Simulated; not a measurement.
# YBaFe2O5, r2SCAN: a self-consistent calculation at fixed positions

Program: an electronic-structure code (development build), plane waves with its own PAW datasets. The cell is a slab in vacuum. It was generated, and needn't be a real material.

## Input

Lengths are in Å, energies in eV and positions fractional. Keys for the starting density, mixing and convergence are left out.

```yaml
crystal:
  lattice:
    - [7.587371, 0.0, 0.0]
    - [0.121125, 3.962073, 0.0]
    - [0.0, 0.0, 19.06239941]
  atoms:
    - { symbol: "Y", position: [0.512517, 0.088255, 0.54649795] }
    - { symbol: Ba, position: [0.003617, 0.964725, 0.54146866] }
    - { symbol: Fe, position: [0.280922, 0.452288, 0.44590399] }
    - { symbol: Fe, position: [0.712764, 0.528799, 0.45426563] }
    - { symbol: O, position: [0.043216, 0.452261, 0.47544819] }
    - { symbol: O, position: [0.341735, 0.460498, 0.55409601] }
    - { symbol: O, position: [0.680045, 0.575889, 0.54552932] }
    - { symbol: O, position: [0.332378, 0.022234, 0.45858711] }
    - { symbol: O, position: [0.678524, 0.025939, 0.46688642] }
kpoints:
  mp_grid: { grid: [3, 5, 1], shift: [0.0, 0.0, 0.0] }
magnetization:
  spin_polarized: false
scf:
  occupations: { method: methfessel_paxton, width: 0.1094 }
  lower_state_search: "off"
hamiltonian:
  pseudopotentials: { kind: paw }
  xc: r2scan
efield:
  axis: 3
  dipole_correction: true
  amplitude: -0.247
basis:
  ecutwfc: 500
```

## Result

- Free energy: -21636.7491 eV per cell, -2404.0832 eV per atom (its zero depends on the PAW datasets)
- Energy extrapolated to zero smearing: -21636.7495 eV per cell
- Valence electrons: 83
- k-points at the start of the run: 8
- Spin: not polarised

Electrons near each atom are the smooth valence density's integral over a sphere (radii in Å: Y 1.40, Ba 1.40, Fe 1.40, O 0.95). The spheres may overlap, only waves up to 11 Å⁻¹ are summed, and the values aren't ionic charges.

| Atom | Electrons |
|---|---|
| Y 1 | 9.57 |
| Ba 2 | 7.46 |
| Fe 3 | 16.03 |
| Fe 4 | 15.92 |
| O 5 | 5.68 |
| O 6 | 5.70 |
| O 7 | 5.73 |
| O 8 | 5.70 |
| O 9 | 5.74 |

Long-wave Fourier components of the smooth valence density, as the integral over the cell of the density times exp(-iG·r), in electrons:

| h k l | d, Å | Re | Im |
|---|---|---|---|
| 0 0 1 | 19.062 | -78.7 | -4.22 |
| 0 0 2 | 9.531 | 66.7 | 8.25 |
| 1 0 0 | 7.584 | -13.1 | -0.61 |
| 1 0 1 | 7.047 | 11.1 | 0.17 |
| 1 0 -1 | 7.047 | 13.5 | 0.31 |
| 0 0 3 | 6.354 | -49.2 | -11.8 |
| 1 0 2 | 5.934 | -7.68 | 0.95 |
| 1 0 -2 | 5.934 | -11.9 | 0.59 |
| 1 0 3 | 4.870 | 3.60 | -2.46 |
| 1 0 -3 | 4.870 | 8.81 | -1.80 |
| 0 0 4 | 4.766 | 29.2 | 14.6 |
| 1 0 4 | 4.035 | 0.51 | 3.98 |
| 1 0 -4 | 4.035 | -4.58 | 2.97 |
| 0 1 0 | 3.962 | -18.5 | -5.92 |

This state isn't known to be the ground state. Spin polarisation was switched off, and a magnetic state may lie much lower.
